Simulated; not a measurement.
# Ti2S2, PBE: a self-consistent calculation at fixed positions

Program: an electronic-structure code (development build), plane waves with its own PAW datasets. The cell is a known structure type with other elements put in, then strained and with its atoms displaced. It was generated, and needn't be a real material.

## Input

Lengths are in Å, energies in eV and positions fractional. Keys for the starting density, mixing and convergence are left out.

```yaml
crystal:
  lattice:
    - [1.660489, 2.855356, -0.002939]
    - [-1.670158, 2.860938, 0.010031]
    - [-0.022668, 0.007156, 5.796125]
  atoms:
    - { symbol: Ti, position: [0.013308, 0.970786, 0.991257] }
    - { symbol: Ti, position: [0.993175, 0.006553, 0.508037] }
    - { symbol: S, position: [0.296871, 0.359156, 0.222183] }
    - { symbol: S, position: [0.665581, 0.665947, 0.746738] }
kpoints:
  mp_grid: { grid: [6, 6, 3], shift: [0.0, 0.5, 0.0] }
magnetization:
  spin_polarized: false
scf:
  occupations: { method: fermi_dirac }
  lower_state_search: "off"
hamiltonian:
  pseudopotentials: { kind: paw }
  xc: pbe
basis:
  ecutwfc: 420
```

## Result

- Free energy: -6808.4290 eV per cell, -1702.1072 eV per atom (its zero depends on the PAW datasets)
- Energy extrapolated to zero smearing: -6808.3863 eV per cell
- Valence electrons: 36
- k-points at the start of the run: 54
- Spin: not polarised

Electrons near each atom are the smooth valence density's integral over a sphere (radii in Å: Ti 1.40, S 1.32). The spheres may overlap, only waves up to 11 Å⁻¹ are summed, and the values aren't ionic charges.

| Atom | Electrons |
|---|---|
| Ti 1 | 11.64 |
| Ti 2 | 11.34 |
| S 3 | 5.78 |
| S 4 | 5.87 |

Long-wave Fourier components of the smooth valence density, as its integral over the cell times exp(-iG·r), in electrons:

| h k l | d, Å | Re | Im |
|---|---|---|---|
| 0 0 1 | 5.796 | 0.75 | 1.16 |
| 0 0 2 | 2.898 | 9.33 | -0.96 |
| 0 1 0 | 2.882 | 11.3 | 1.26 |
| 1 0 0 | 2.873 | 12.3 | -0.54 |
| 1 1 0 | 2.858 | 11.6 | 0.62 |
| 0 1 1 | 2.589 | -3.52 | 2.11 |
| 1 0 -1 | 2.580 | 3.43 | -1.44 |
| 0 1 -1 | 2.572 | 2.90 | 0.22 |
| 1 0 1 | 2.569 | -3.54 | -0.93 |
| 1 1 1 | 2.566 | 3.02 | 1.75 |
| 1 1 -1 | 2.561 | -3.37 | 0.15 |
| 0 1 2 | 2.052 | 10.5 | 0.84 |
| 1 0 -2 | 2.046 | 10.8 | -0.32 |
| 1 1 2 | 2.038 | 10.9 | 0.81 |

This state isn't known to be the ground state.
